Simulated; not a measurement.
# Cu2Te2, r2SCAN: a self-consistent calculation at fixed positions

Program: an electronic-structure code (development build), plane waves with its own PAW datasets. The cell is a known structure type with other elements put in, at an estimated volume. It was generated, and needn't be a real material.

## Input

Lengths are in Å, energies in eV and positions fractional. Keys for the starting density, mixing and convergence are left out.

```yaml
crystal:
  lattice:
    - [2.82042248, 2.82042248, 0.0]
    - [-2.82042248, 2.82042248, 0.0]
    - [0.0, 0.0, 5.64084496]
  atoms:
    - { symbol: Cu, position: [0.0, 0.0, 0.0], spin: 1.0 }
    - { symbol: Cu, position: [0.5, 0.5, 0.5], spin: 1.0 }
    - { symbol: Te, position: [0.0, 0.0, 0.5] }
    - { symbol: Te, position: [0.5, 0.5, 0.0] }
kpoints:
  mp_grid: { grid: [5, 5, 3], shift: [0.0, 0.0, 0.5] }
magnetization:
  spin_polarized: true
scf:
  occupations: { method: fermi_dirac }
hamiltonian:
  pseudopotentials: { kind: paw }
  xc: r2scan
basis:
  ecutwfc: 500
```

## Result

- Free energy: -27251.9727 eV per cell, -6812.9932 eV per atom (its zero depends on the PAW datasets)
- Energy extrapolated to zero smearing: -27251.9354 eV per cell
- Valence electrons: 70
- k-points at the start of the run: 12
- Spin: collinear, with every site's spin moment under 0.01 μB

Electrons near each atom are the smooth valence density's integral over a sphere (radii in Å: Cu 1.40, Te 1.40). The spheres may overlap, only waves up to 11 Å⁻¹ are summed, and the values aren't ionic charges.

| Atom | Electrons |
|---|---|
| Cu 1 | 18.20 |
| Cu 2 | 18.20 |
| Te 3 | 14.07 |
| Te 4 | 14.07 |

Long-wave Fourier components of the smooth valence density, as the integral over the cell of the density times exp(-iG·r), in electrons:

| h k l | d, Å | Re | Im |
|---|---|---|---|
| 0 1 1 | 3.257 | 10.1 | 0.00 |
| 0 1 -1 | 3.257 | 10.1 | 0.00 |
| 1 0 1 | 3.257 | 10.1 | 0.00 |
| 1 0 -1 | 3.257 | 10.1 | 0.00 |
| 0 0 2 | 2.820 | 45.9 | 0.00 |
| 1 1 0 | 2.820 | 45.9 | 0.00 |
| 1 -1 0 | 2.820 | 45.9 | 0.00 |
| 0 2 0 | 1.994 | 34.7 | 0.00 |
| 1 1 2 | 1.994 | 34.7 | 0.00 |
| 1 1 -2 | 1.994 | 34.7 | 0.00 |
| 1 -1 2 | 1.994 | 34.7 | 0.00 |
| 1 -1 -2 | 1.994 | 34.7 | 0.00 |
| 2 0 0 | 1.994 | 34.7 | 0.00 |
| 0 1 3 | 1.701 | 10.4 | 0.00 |

This state isn't known to be the ground state.
